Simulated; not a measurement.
# F6K2Rh, r2SCAN +U: a self-consistent calculation at fixed positions

Program: an electronic-structure code (development build), plane waves with its own PAW datasets. The cell is a known structure type with other elements put in, at an estimated volume. It was generated, and needn't be a real material.

## Input

Lengths are in Å, energies in eV and positions fractional. Keys for the starting density, mixing and convergence are left out.

```yaml
crystal:
  lattice:
    - [5.816992, 0.0, 0.0]
    - [-2.908496, 5.037665, 0.0]
    - [0.0, 0.0, 4.673249]
  atoms:
    - { symbol: F, position: [0.1626, 0.8374, 0.226] }
    - { symbol: F, position: [0.1626, 0.3252, 0.226] }
    - { symbol: F, position: [0.6748, 0.8374, 0.226] }
    - { symbol: F, position: [0.8374, 0.1626, 0.774] }
    - { symbol: F, position: [0.3252, 0.1626, 0.774] }
    - { symbol: F, position: [0.8374, 0.6748, 0.774] }
    - { symbol: K, position: [0.3333, 0.6667, 0.7088] }
    - { symbol: K, position: [0.6667, 0.3333, 0.2912] }
    - { symbol: Rh, position: [0.0, 0.0, 0.0] }
kpoints:
  mp_grid: { grid: [4, 4, 4], shift: [0.0, 0.0, 0.0] }
magnetization:
  spin_polarized: false
scf:
  occupations: { method: tetrahedron }
  lower_state_search: "off"
hamiltonian:
  pseudopotentials: { kind: paw }
  xc: r2scan
  hubbard:
    projectors: all-electron-ortho-atomic
    sites: [{ species: Rh, l: d, u_eff: 2.28 }]
basis:
  ecutwfc: 500
```

## Result

- Free energy: -14361.4561 eV per cell, -1595.7173 eV per atom (its zero depends on the PAW datasets)
- Valence electrons: 77
- k-points at the start of the run: 24
- Spin: not polarised

Electrons near each atom are the smooth valence density's integral over a sphere (radii in Å: F 0.96, K 1.40, Rh 1.40). The spheres may overlap, only waves up to 11 Å⁻¹ are summed, and the values aren't ionic charges.

| Atom | Electrons |
|---|---|
| F 1 | 6.70 |
| F 2 | 6.70 |
| F 3 | 6.70 |
| F 4 | 6.70 |
| F 5 | 6.70 |
| F 6 | 6.70 |
| K 7 | 7.81 |
| K 8 | 7.81 |
| Rh 9 | 16.71 |

Eigenvalues of the Hubbard occupation matrices (for one spin):

- Rh 9 4d: 0.39 0.39 0.74 0.99 0.99

Long-wave Fourier components of the smooth valence density, as its integral over the cell times exp(-iG·r), in electrons:

| h k l | d, Å | Re | Im |
|---|---|---|---|
| 1 0 0 | 5.038 | 14.5 | 0.00 |
| 0 1 0 | 5.038 | 14.5 | 0.00 |
| 1 -1 0 | 5.038 | 14.5 | 0.00 |
| 0 0 1 | 4.673 | 15.7 | 0.00 |
| 0 1 1 | 3.426 | 13.8 | 0.00 |
| 0 1 -1 | 3.426 | 13.9 | 0.00 |
| 1 0 1 | 3.426 | 13.9 | 0.00 |
| 1 0 -1 | 3.426 | 13.8 | 0.00 |
| 1 -1 1 | 3.426 | 13.9 | 0.00 |
| 1 -1 -1 | 3.426 | 13.9 | 0.00 |
| 1 1 0 | 2.909 | 9.16 | 0.00 |
| 2 -1 0 | 2.909 | 9.16 | 0.00 |
| 1 -2 0 | 2.909 | 9.16 | 0.00 |
| 2 0 0 | 2.519 | -10.0 | 0.00 |

This state isn't known to be the ground state.
